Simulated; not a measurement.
# Cu6S8As2, r2SCAN: a self-consistent calculation at fixed positions

Program: an electronic-structure code (development build), plane waves with its own PAW datasets. The cell is a crystal's, with a point defect. It was generated, and needn't be a real material.

## Input

Lengths are in Å, energies in eV and positions fractional. Keys for the starting density, mixing and convergence are left out.

```yaml
crystal:
  lattice:
    - [7.480505, 0.0006, -0.002226]
    - [0.000521, 6.501114, -0.001758]
    - [-0.00185, -0.001681, 6.2152]
  atoms:
    - { symbol: Cu, position: [0.991229, 0.14108, 0.506374] }
    - { symbol: Cu, position: [0.492125, 0.831578, 0.979259] }
    - { symbol: S, position: [0.217933, 0.310192, 0.97821] }
    - { symbol: Cu, position: [0.293415, 0.691812, 0.464072] }
    - { symbol: Cu, position: [0.794839, 0.324785, 0.021061] }
    - { symbol: Cu, position: [0.725851, 0.662396, 0.480885] }
    - { symbol: As, position: [0.995769, 0.858695, 0.004258] }
    - { symbol: As, position: [0.499761, 0.186958, 0.503156] }
    - { symbol: S, position: [0.002781, 0.839501, 0.65517] }
    - { symbol: S, position: [0.510423, 0.18879, 0.175986] }
    - { symbol: S, position: [0.042129, 0.154347, 0.099471] }
    - { symbol: Cu, position: [0.501687, 0.871972, 0.653601] }
    - { symbol: S, position: [0.228693, 0.352299, 0.649685] }
    - { symbol: S, position: [0.244661, 0.685333, 0.100033] }
    - { symbol: S, position: [0.726241, 0.35273, 0.64154] }
    - { symbol: S, position: [0.726867, 0.698432, 0.11971] }
kpoints:
  mp_grid: { grid: [3, 3, 3], shift: [0.5, 0.0, 0.0] }
magnetization:
  spin_polarized: false
scf:
  occupations: { method: fermi_dirac, width: 0.0848 }
  lower_state_search: "off"
hamiltonian:
  pseudopotentials: { kind: paw }
  xc: r2scan
total_charge: -2
basis:
  ecutwfc: 500
```

## Result

- Free energy: -56739.6990 eV per cell, -3546.2312 eV per atom (its zero depends on the PAW datasets)
- Energy extrapolated to zero smearing: -56739.6211 eV per cell
- Valence electrons: 194
- k-points at the start of the run: 14
- Spin: not polarised

Electrons near each atom are the smooth valence density's integral over a sphere (radii in Å: Cu 1.40, S 1.32, As 1.40). The spheres may overlap, only waves up to 11 Å⁻¹ are summed, and the values aren't ionic charges.

| Atom | Electrons |
|---|---|
| Cu 1 | 18.62 |
| Cu 2 | 19.13 |
| S 3 | 6.06 |
| Cu 4 | 18.52 |
| Cu 5 | 18.56 |
| Cu 6 | 18.66 |
| As 7 | 14.75 |
| As 8 | 14.69 |
| S 9 | 5.57 |
| S 10 | 5.63 |
| S 11 | 6.27 |
| Cu 12 | 19.09 |
| S 13 | 5.57 |
| S 14 | 5.56 |
| S 15 | 5.56 |
| S 16 | 5.56 |

Long-wave Fourier components of the smooth valence density, as its integral over the cell times exp(-iG·r), in electrons:

| h k l | d, Å | Re | Im |
|---|---|---|---|
| 1 0 0 | 7.481 | -15.4 | 12.2 |
| 0 1 0 | 6.501 | 18.2 | 20.8 |
| 0 0 1 | 6.215 | -17.7 | 8.11 |
| 1 1 0 | 4.907 | 9.37 | -35.0 |
| 1 -1 0 | 4.907 | -14.5 | 18.0 |
| 1 0 -1 | 4.782 | 10.9 | 18.3 |
| 1 0 1 | 4.779 | 13.3 | -1.38 |
| 0 1 -1 | 4.494 | 6.72 | -14.2 |
| 0 1 1 | 4.491 | -3.73 | 7.95 |
| 1 1 -1 | 3.853 | -3.64 | 10.3 |
| 1 -1 1 | 3.851 | -24.0 | -10.9 |
| 1 -1 -1 | 3.851 | -4.14 | -0.13 |
| 1 1 1 | 3.850 | 11.8 | -13.4 |
| 2 0 0 | 3.740 | 21.1 | 8.65 |

This state isn't known to be the ground state.
